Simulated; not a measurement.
# Co5Ba2LaS6, PBE: a self-consistent calculation at fixed positions

Program: an electronic-structure code (development build), plane waves with its own PAW datasets. The cell is a known structure type with other elements put in, then strained and with its atoms displaced. It was generated, and needn't be a real material.

## Input

Lengths are in Å, energies in eV and positions fractional. Keys for the starting density, mixing and convergence are left out.

```yaml
crystal:
  lattice:
    - [0.005923, 4.05847, -0.019927]
    - [6.670964, -2.019495, 0.038979]
    - [0.855679, 0.053966, -10.782783]
  atoms:
    - { symbol: Co, position: [0.056661, 0.060516, 0.72897] }
    - { symbol: Co, position: [0.008225, 0.934726, 0.262779] }
    - { symbol: Co, position: [0.992731, 0.961101, 0.00552] }
    - { symbol: Ba, position: [0.26488, 0.487818, 0.293737] }
    - { symbol: Ba, position: [0.83651, 0.522714, 0.724102] }
    - { symbol: La, position: [0.525315, 0.0127, 0.504127] }
    - { symbol: S, position: [0.175945, 0.320627, 0.917902] }
    - { symbol: S, position: [0.839221, 0.65127, 0.119308] }
    - { symbol: S, position: [0.121712, 0.272292, 0.548321] }
    - { symbol: S, position: [0.890946, 0.726519, 0.453698] }
    - { symbol: Co, position: [0.363074, 0.74813, 0.964501] }
    - { symbol: Co, position: [0.651442, 0.295248, 0.0364] }
    - { symbol: S, position: [0.387221, 0.828152, 0.776162] }
    - { symbol: S, position: [0.566761, 0.183381, 0.252207] }
kpoints:
  mp_grid: { grid: [5, 3, 2], shift: [0.0, 0.5, 0.5] }
magnetization:
  spin_polarized: false
scf:
  occupations: { method: fermi_dirac }
  lower_state_search: "off"
hamiltonian:
  pseudopotentials: { kind: paw }
  xc: pbe
basis:
  ecutwfc: 420
```

## Result

- Free energy: -49200.1961 eV per cell, -3514.2997 eV per atom (its zero depends on the PAW datasets)
- Energy extrapolated to zero smearing: -49199.8370 eV per cell
- Valence electrons: 152
- k-points at the start of the run: 15
- Spin: not polarised

Electrons near each atom are the smooth valence density's integral over a sphere (radii in Å: Co 1.39, Ba 1.40, La 1.40, S 1.32). The spheres may overlap, only waves up to 11 Å⁻¹ are summed, and the values aren't ionic charges.

| Atom | Electrons |
|---|---|
| Co 1 | 16.35 |
| Co 2 | 16.28 |
| Co 3 | 16.32 |
| Ba 4 | 7.50 |
| Ba 5 | 7.46 |
| La 6 | 8.30 |
| S 7 | 5.30 |
| S 8 | 5.37 |
| S 9 | 5.49 |
| S 10 | 5.40 |
| Co 11 | 16.57 |
| Co 12 | 16.36 |
| S 13 | 5.54 |
| S 14 | 5.38 |

Long-wave Fourier components of the smooth valence density, as its integral over the cell times exp(-iG·r), in electrons:

| h k l | d, Å | Re | Im |
|---|---|---|---|
| 0 0 1 | 10.786 | 30.4 | -1.37 |
| 0 1 0 | 6.655 | 31.2 | 4.10 |
| 0 1 1 | 5.863 | 3.16 | 6.94 |
| 0 1 -1 | 5.484 | -2.06 | 3.24 |
| 0 0 2 | 5.393 | 9.74 | -0.83 |
| 0 1 2 | 4.352 | -18.0 | 0.74 |
| 0 1 -2 | 4.045 | 7.80 | 2.13 |
| 1 0 0 | 3.884 | 23.4 | -5.30 |
| 1 -1 0 | 3.880 | 15.8 | -11.5 |
| 1 0 1 | 3.691 | 5.56 | 2.34 |
| 1 -1 -1 | 3.665 | 7.37 | -1.91 |
| 1 -1 1 | 3.636 | -14.8 | -6.96 |
| 1 0 -1 | 3.619 | -12.3 | -0.11 |
| 0 0 3 | 3.595 | 35.7 | -0.15 |

This state isn't known to be the ground state.
